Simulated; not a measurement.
# Tl4O2, r2SCAN: a self-consistent calculation at fixed positions

Program: an electronic-structure code (development build), plane waves with its own PAW datasets. The cell matches entry 1528007 of the Crystallography Open Database, at 1.027 times its volume per atom.

## Input

Lengths are in Å, energies in eV and positions fractional. Keys for the starting density, mixing and convergence are left out.

```yaml
crystal:
  lattice:
    - [1.773499, 3.071785, 0.0]
    - [-1.773499, 3.071785, 0.0]
    - [0.0, -2.047857, 12.724533]
  atoms:
    - { symbol: Tl, position: [0.29, 0.29, 0.87] }
    - { symbol: Tl, position: [0.71, 0.71, 0.13] }
    - { symbol: Tl, position: [0.123, 0.123, 0.369] }
    - { symbol: Tl, position: [0.877, 0.877, 0.631] }
    - { symbol: O, position: [0.417, 0.417, 0.251] }
    - { symbol: O, position: [0.583, 0.583, 0.749] }
kpoints:
  mp_grid: { grid: [6, 6, 2], shift: [0.5, 0.5, 0.0] }
magnetization:
  spin_polarized: false
scf:
  occupations: { method: fermi_dirac, width: 0.0142 }
  lower_state_search: "off"
hamiltonian:
  pseudopotentials: { kind: paw }
  xc: r2scan
basis:
  ecutwfc: 500
```

## Result

- Free energy: -46970.2685 eV per cell, -7828.3781 eV per atom (its zero depends on the PAW datasets)
- Energy extrapolated to zero smearing: -46970.2685 eV per cell
- Valence electrons: 64
- k-points at the start of the run: 24
- Spin: not polarised

Electrons near each atom are the smooth valence density's integral over a sphere (radii in Å: Tl 1.40, O 0.95). The spheres may overlap, only waves up to 11 Å⁻¹ are summed, and the values aren't ionic charges.

| Atom | Electrons |
|---|---|
| Tl 1 | 11.20 |
| Tl 2 | 11.20 |
| Tl 3 | 11.20 |
| Tl 4 | 11.20 |
| O 5 | 5.55 |
| O 6 | 5.55 |

Long-wave Fourier components of the smooth valence density, as its integral over the cell times exp(-iG·r), in electrons:

| h k l | d, Å | Re | Im |
|---|---|---|---|
| 0 0 1 | 12.725 | 0.03 | 0.00 |
| 0 0 2 | 6.362 | -14.4 | 0.00 |
| 0 0 3 | 4.242 | 0.42 | 0.00 |
| 0 0 4 | 3.181 | -19.7 | 0.00 |
| 0 1 0 | 3.062 | -1.39 | 0.00 |
| 1 0 0 | 3.062 | -1.39 | 0.00 |
| 1 1 -1 | 3.062 | -1.39 | 0.00 |
| 0 1 -1 | 3.033 | -7.40 | 0.00 |
| 1 0 -1 | 3.033 | -7.40 | 0.00 |
| 1 1 0 | 3.033 | -7.40 | 0.00 |
| 0 1 1 | 2.924 | -10.8 | 0.00 |
| 1 0 1 | 2.924 | -10.8 | 0.00 |
| 1 1 -2 | 2.924 | -10.8 | 0.00 |
| 0 1 -2 | 2.850 | -14.8 | 0.00 |

This state isn't known to be the ground state.
